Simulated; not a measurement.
# Ta2O7K2Sr, r2SCAN: a self-consistent calculation at fixed positions

Program: an electronic-structure code (development build), plane waves with its own PAW datasets. The cell matches entry 7221278 of the Crystallography Open Database, at 1.042 times its volume per atom.

## Input

Lengths are in Å, energies in eV and positions fractional. Keys for the starting density, mixing and convergence are left out.

```yaml
crystal:
  lattice:
    - [-2.02030129, 2.02030129, 11.04226595]
    - [2.02030129, -2.02030129, 11.04226595]
    - [2.02030129, 2.02030129, -11.04226595]
  atoms:
    - { symbol: Ta, position: [0.40372, 0.40372, 0.0] }
    - { symbol: Ta, position: [0.59628, 0.59628, 0.0] }
    - { symbol: O, position: [0.6798, 0.6798, 0.0] }
    - { symbol: O, position: [0.3202, 0.3202, 0.0] }
    - { symbol: O, position: [0.5, 0.5, 0.0] }
    - { symbol: O, position: [0.0862, 0.5862, 0.5] }
    - { symbol: O, position: [0.5862, 0.0862, 0.5] }
    - { symbol: O, position: [0.9138, 0.4138, 0.5] }
    - { symbol: O, position: [0.4138, 0.9138, 0.5] }
    - { symbol: K, position: [0.1934, 0.1934, 0.0] }
    - { symbol: K, position: [0.8066, 0.8066, 0.0] }
    - { symbol: Sr, position: [0.0, 0.0, 0.0] }
kpoints:
  mp_grid: { grid: [5, 5, 6], shift: [0.0, 0.0, 0.5] }
magnetization:
  spin_polarized: false
scf:
  occupations: { method: fermi_dirac }
  lower_state_search: "off"
hamiltonian:
  pseudopotentials: { kind: paw }
  xc: r2scan
basis:
  ecutwfc: 500
```

## Result

- Free energy: -30526.5159 eV per cell, -2543.8763 eV per atom (its zero depends on the PAW datasets)
- Energy extrapolated to zero smearing: -30526.5159 eV per cell
- Valence electrons: 96
- k-points at the start of the run: 45
- Spin: not polarised

Electrons near each atom are the smooth valence density's integral over a sphere (radii in Å: Ta 1.40, O 0.95, K 1.40, Sr 1.40). The spheres may overlap, only waves up to 11 Å⁻¹ are summed, and the values aren't ionic charges.

| Atom | Electrons |
|---|---|
| Ta 1 | 11.77 |
| Ta 2 | 11.77 |
| O 3 | 5.75 |
| O 4 | 5.75 |
| O 5 | 5.76 |
| O 6 | 5.79 |
| O 7 | 5.79 |
| O 8 | 5.79 |
| O 9 | 5.79 |
| K 10 | 7.85 |
| K 11 | 7.85 |
| Sr 12 | 8.00 |

Long-wave Fourier components of the smooth valence density, as its integral over the cell times exp(-iG·r), in electrons:

| h k l | d, Å | Re | Im |
|---|---|---|---|
| 1 1 -1 | 11.042 | 14.5 | 0.00 |
| 2 2 -2 | 5.521 | -14.6 | 0.00 |
| 0 1 0 | 3.975 | -12.9 | 0.00 |
| 0 1 -1 | 3.975 | -12.9 | 0.00 |
| 1 0 0 | 3.975 | -12.9 | 0.00 |
| 1 0 -1 | 3.975 | -12.9 | 0.00 |
| 3 3 -3 | 3.681 | -7.54 | 0.00 |
| 1 2 -2 | 3.542 | 3.79 | 0.00 |
| 1 2 -1 | 3.542 | 3.79 | 0.00 |
| 2 1 -1 | 3.542 | 3.79 | 0.00 |
| 2 1 -2 | 3.542 | 3.79 | 0.00 |
| 2 3 -3 | 2.981 | 15.1 | 0.00 |
| 2 3 -2 | 2.981 | 15.1 | 0.00 |
| 3 2 -3 | 2.981 | 15.1 | 0.00 |

This state isn't known to be the ground state.
